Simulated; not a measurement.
# S2KAg, PBE with spin-orbit coupling: a self-consistent calculation at fixed positions

Program: an electronic-structure code (development build), plane waves with its own PAW datasets. The cell is a known structure type with other elements put in, at an estimated volume. It was generated, and needn't be a real material.

## Input

Lengths are in Å, energies in eV and positions fractional. Keys for the starting density, mixing and convergence are left out.

```yaml
crystal:
  lattice:
    - [3.717686, 0.0, 0.0]
    - [-1.858843, 3.21961, 0.0]
    - [0.0, -2.146403, 7.247668]
  atoms:
    - { symbol: S, position: [0.276, 0.552, 0.828] }
    - { symbol: S, position: [0.724, 0.448, 0.172] }
    - { symbol: K, position: [0.5, 0.0, 0.5] }
    - { symbol: Ag, position: [0.0, 0.0, 0.0] }
kpoints:
  mp_grid: { grid: [6, 6, 3], shift: [0.0, 0.0, 0.5] }
magnetization:
  noncollinear: true
  spin_orbit: true
scf:
  occupations: { method: fermi_dirac, width: 0.0941 }
hamiltonian:
  pseudopotentials: { kind: paw_fr }
  xc: pbe
basis:
  ecutwfc: 420
```

## Result

- Free energy: -10935.5667 eV per cell, -2733.8917 eV per atom (its zero depends on the PAW datasets)
- Energy extrapolated to zero smearing: -10935.4992 eV per cell
- Valence electrons: 40
- k-points at the start of the run: 108 (the crystal's symmetry wasn't imposed)
- Spin: spinor wavefunctions, with every site's spin moment under 0.01 μB

Electrons near each atom are the smooth valence density's integral over a sphere (radii in Å: S 1.32, K 1.40, Ag 1.40). The spheres may overlap, only waves up to 11 Å⁻¹ are summed, and the values aren't ionic charges.

| Atom | Electrons |
|---|---|
| S 1 | 5.31 |
| S 2 | 5.31 |
| K 3 | 7.86 |
| Ag 4 | 18.26 |

Long-wave Fourier components of the smooth valence density, as its integral over the cell times exp(-iG·r), in electrons:

| h k l | d, Å | Re | Im |
|---|---|---|---|
| 0 0 1 | 7.248 | 14.6 | 0.00 |
| 0 0 2 | 3.624 | 16.0 | 0.00 |
| 1 0 0 | 3.185 | 6.83 | 0.00 |
| 1 -1 0 | 3.185 | 6.83 | 0.00 |
| 0 1 -1 | 3.185 | 6.83 | 0.00 |
| 0 1 0 | 3.087 | 12.7 | 0.00 |
| 1 0 -1 | 3.087 | 12.7 | 0.00 |
| 1 -1 1 | 3.087 | 12.7 | 0.00 |
| 1 0 1 | 2.770 | 20.1 | 0.00 |
| 1 -1 -1 | 2.770 | 20.1 | 0.00 |
| 0 1 -2 | 2.770 | 20.1 | 0.00 |
| 0 1 1 | 2.588 | 4.03 | 0.00 |
| 1 0 -2 | 2.588 | 4.03 | 0.00 |
| 1 -1 2 | 2.588 | 4.03 | 0.00 |

This state isn't known to be the ground state.
